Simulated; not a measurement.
# Ti2As2Te2, r2SCAN: a self-consistent calculation at fixed positions

Program: an electronic-structure code (development build), plane waves with its own PAW datasets. The cell is disordered. It was generated, and needn't be a real material.

## Input

Lengths are in Å, energies in eV and positions fractional. Keys for the starting density, mixing and convergence are left out.

```yaml
crystal:
  lattice:
    - [4.539024, -1.246543, -0.532253]
    - [-0.14411, 5.079619, -0.174666]
    - [-0.388783, 0.848717, 5.749379]
  atoms:
    - { symbol: Ti, position: [0.118731, 0.236737, 0.668603] }
    - { symbol: Ti, position: [0.480082, 0.035746, 0.380095] }
    - { symbol: As, position: [0.93919, 0.870362, 0.049284] }
    - { symbol: As, position: [0.780689, 0.624681, 0.543892] }
    - { symbol: Te, position: [0.32996, 0.529934, 0.131495] }
    - { symbol: Te, position: [0.718455, 0.310873, 0.961923] }
kpoints:
  mp_grid: { grid: [4, 4, 3], shift: [0.0, 0.5, 0.0] }
magnetization:
  spin_polarized: false
scf:
  occupations: { method: fermi_dirac, width: 0.1271 }
  lower_state_search: "off"
hamiltonian:
  pseudopotentials: { kind: paw }
  xc: r2scan
basis:
  ecutwfc: 500
```

## Result

- Free energy: -28725.1176 eV per cell, -4787.5196 eV per atom (its zero depends on the PAW datasets)
- Energy extrapolated to zero smearing: -28724.9792 eV per cell
- Valence electrons: 86
- k-points at the start of the run: 24
- Spin: not polarised

Electrons near each atom are the smooth valence density's integral over a sphere (radii in Å: Ti 1.40, As 1.40, Te 1.40). The spheres may overlap, only waves up to 11 Å⁻¹ are summed, and the values aren't ionic charges.

| Atom | Electrons |
|---|---|
| Ti 1 | 10.61 |
| Ti 2 | 10.62 |
| As 3 | 14.10 |
| As 4 | 14.00 |
| Te 5 | 14.26 |
| Te 6 | 14.31 |

Long-wave Fourier components of the smooth valence density, as its integral over the cell times exp(-iG·r), in electrons:

| h k l | d, Å | Re | Im |
|---|---|---|---|
| 0 0 1 | 5.682 | 9.64 | -5.21 |
| 0 1 0 | 4.864 | -7.24 | -3.00 |
| 1 0 0 | 4.456 | 3.09 | 10.4 |
| 1 0 -1 | 3.883 | 12.7 | -11.4 |
| 1 -1 0 | 3.843 | 9.31 | -7.11 |
| 0 1 1 | 3.802 | 7.87 | -5.50 |
| 0 1 -1 | 3.597 | -12.4 | -0.24 |
| 1 -1 -1 | 3.544 | -3.37 | 0.50 |
| 1 0 1 | 3.222 | -1.51 | 11.2 |
| 1 1 0 | 2.917 | -1.16 | 4.13 |
| 1 -1 1 | 2.914 | 2.74 | 8.39 |
| 0 0 2 | 2.841 | 20.0 | -14.4 |
| 1 1 -1 | 2.696 | 15.0 | 22.4 |
| 1 0 -2 | 2.633 | 11.5 | 33.7 |

This state isn't known to be the ground state.
